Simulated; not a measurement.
# Tl4O6C2, PBE: a self-consistent calculation at fixed positions

Program: an electronic-structure code (development build), plane waves with its own PAW datasets. The cell is strained, with displaced atoms. It was generated, and needn't be a real material.

## Input

Lengths are in Å, energies in eV and positions fractional. Keys for the starting density, mixing and convergence are left out.

```yaml
crystal:
  lattice:
    - [0.007508, 5.274393, 0.06873]
    - [6.076269, -2.628435, -0.092445]
    - [-2.149909, 2.552614, -6.171955]
  atoms:
    - { symbol: Tl, position: [0.058985, 0.831048, 0.699016] }
    - { symbol: Tl, position: [0.943844, 0.181615, 0.298111] }
    - { symbol: Tl, position: [0.40006, 0.468381, 0.746381] }
    - { symbol: Tl, position: [0.663356, 0.537355, 0.248231] }
    - { symbol: O, position: [0.409852, 0.226659, 0.004187] }
    - { symbol: O, position: [0.165621, 0.772125, 0.980619] }
    - { symbol: O, position: [0.648148, 0.799764, 0.994433] }
    - { symbol: O, position: [0.835125, 0.200929, 0.984767] }
    - { symbol: O, position: [0.656628, 0.99909, 0.71054] }
    - { symbol: O, position: [0.32017, 0.994851, 0.337326] }
    - { symbol: C, position: [0.607671, 0.118651, 0.889707] }
    - { symbol: C, position: [0.360898, 0.859446, 0.115964] }
kpoints:
  mp_grid: { grid: [4, 3, 3], shift: [0.5, 0.5, 0.0] }
magnetization:
  spin_polarized: false
scf:
  occupations: { method: fermi_dirac }
  lower_state_search: "off"
hamiltonian:
  pseudopotentials: { kind: paw }
  xc: pbe
basis:
  ecutwfc: 420
```

## Result

- Free energy: -49677.3733 eV per cell, -4139.7811 eV per atom (its zero depends on the PAW datasets)
- Energy extrapolated to zero smearing: -49677.3733 eV per cell
- Valence electrons: 96
- k-points at the start of the run: 18
- Spin: not polarised

Electrons near each atom are the smooth valence density's integral over a sphere (radii in Å: Tl 1.40, O 0.95, C 1.06). The spheres may overlap, only waves up to 11 Å⁻¹ are summed, and the values aren't ionic charges.

| Atom | Electrons |
|---|---|
| Tl 1 | 11.19 |
| Tl 2 | 11.15 |
| Tl 3 | 11.21 |
| Tl 4 | 11.22 |
| O 5 | 5.89 |
| O 6 | 5.72 |
| O 7 | 5.62 |
| O 8 | 5.82 |
| O 9 | 6.09 |
| O 10 | 5.66 |
| C 11 | 5.99 |
| C 12 | 4.33 |

Long-wave Fourier components of the smooth valence density, as the integral over the cell of the density times exp(-iG·r), in electrons:

| h k l | d, Å | Re | Im |
|---|---|---|---|
| 0 0 1 | 6.225 | 16.3 | 1.78 |
| 0 1 0 | 5.763 | 9.54 | 0.47 |
| 0 1 -1 | 5.120 | 11.4 | -1.67 |
| 1 0 0 | 4.720 | -6.44 | 3.15 |
| 1 -1 1 | 4.657 | -6.78 | 2.49 |
| 1 -1 0 | 4.327 | 3.76 | -2.93 |
| 1 0 1 | 4.250 | 0.23 | -0.42 |
| 0 1 1 | 3.684 | -7.50 | 1.39 |
| 1 0 -1 | 3.409 | -14.0 | 5.49 |
| 1 -1 2 | 3.325 | -16.6 | -2.13 |
| 1 1 0 | 3.217 | 15.2 | 0.21 |
| 1 -2 1 | 3.210 | 12.8 | 0.98 |
| 0 1 -2 | 3.198 | -2.56 | -2.87 |
| 0 0 2 | 3.112 | -13.3 | 3.21 |

This state isn't known to be the ground state.
